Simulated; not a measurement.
# Ni2Hg2, r2SCAN +U with spin-orbit coupling: a self-consistent calculation at fixed positions

Program: an electronic-structure code (development build), plane waves with its own PAW datasets. The cell is strained, with displaced atoms. It was generated, and needn't be a real material.

## Input

Lengths are in Å, energies in eV and positions fractional. Keys for the starting density, mixing and convergence are left out.

```yaml
crystal:
  lattice:
    - [2.978766, -1.4e-05, -3.133452]
    - [3.2e-05, 2.978675, 4.4e-05]
    - [2.978669, 7.7e-05, 3.133359]
  atoms:
    - { symbol: Ni, position: [0.995279, 0.510937, 0.511106], spin: 2, spin_axis: [0.68899, 0.0, -0.72477] }
    - { symbol: Ni, position: [0.498609, 0.486487, 0.00037], spin: 2, spin_axis: [0.68899, 0.0, -0.72477] }
    - { symbol: Hg, position: [0.996581, 0.009851, 0.998689] }
    - { symbol: Hg, position: [0.500908, 0.98635, 0.492615] }
kpoints:
  mp_grid: { grid: [4, 6, 4], shift: [0.5, 0.0, 0.5] }
magnetization:
  noncollinear: true
  spin_orbit: true
scf:
  occupations: { method: fermi_dirac }
hamiltonian:
  pseudopotentials: { kind: paw_fr }
  xc: r2scan
  hubbard:
    projectors: all-electron-ortho-atomic
    sites: [{ species: Ni, l: d, u_eff: 1.02 }]
basis:
  ecutwfc: 500
```

## Result

- Free energy: -39291.6752 eV per cell, -9822.9188 eV per atom (its zero depends on the PAW datasets)
- Energy extrapolated to zero smearing: -39291.6387 eV per cell
- Valence electrons: 76
- k-points at the start of the run: 96
- Spin: spinor wavefunctions, with every site's spin moment under 0.01 μB

Electrons near each atom are the smooth valence density's integral over a sphere (radii in Å: Ni 1.38, Hg 1.40). The spheres may overlap, only waves up to 11 Å⁻¹ are summed, and the values aren't ionic charges.

| Atom | Electrons |
|---|---|
| Ni 1 | 17.81 |
| Ni 2 | 17.80 |
| Hg 3 | 18.96 |
| Hg 4 | 18.97 |

Eigenvalues of the Hubbard occupation matrices (spin and orbital together):

- Ni 1 3d: 0.89 0.89 0.90 0.90 0.90 0.90 0.93 0.93 0.94 0.94
- Ni 2 3d: 0.89 0.89 0.90 0.90 0.90 0.90 0.93 0.93 0.94 0.94

Long-wave Fourier components of the smooth valence density, as its integral over the cell times exp(-iG·r), in electrons:

| h k l | d, Å | Re | Im |
|---|---|---|---|
| 1 0 0 | 4.318 | -0.01 | 0.75 |
| 0 0 1 | 4.318 | 0.05 | 0.46 |
| 1 0 -1 | 3.133 | -2.02 | -2.05 |
| 1 0 1 | 2.979 | -2.46 | 1.34 |
| 0 1 0 | 2.979 | -2.44 | 0.08 |
| 0 1 1 | 2.452 | 0.00 | -4.60 |
| 1 -1 0 | 2.452 | 0.03 | -0.35 |
| 1 1 0 | 2.452 | -0.02 | 0.39 |
| 0 1 -1 | 2.452 | 0.03 | -2.18 |
| 2 0 0 | 2.159 | 39.7 | 1.13 |
| 1 -1 -1 | 2.159 | 39.4 | 0.51 |
| 0 0 2 | 2.159 | 39.6 | -0.67 |
| 1 1 -1 | 2.159 | 39.7 | 1.29 |
| 1 1 1 | 2.106 | 38.5 | 0.59 |

This state isn't known to be the ground state.
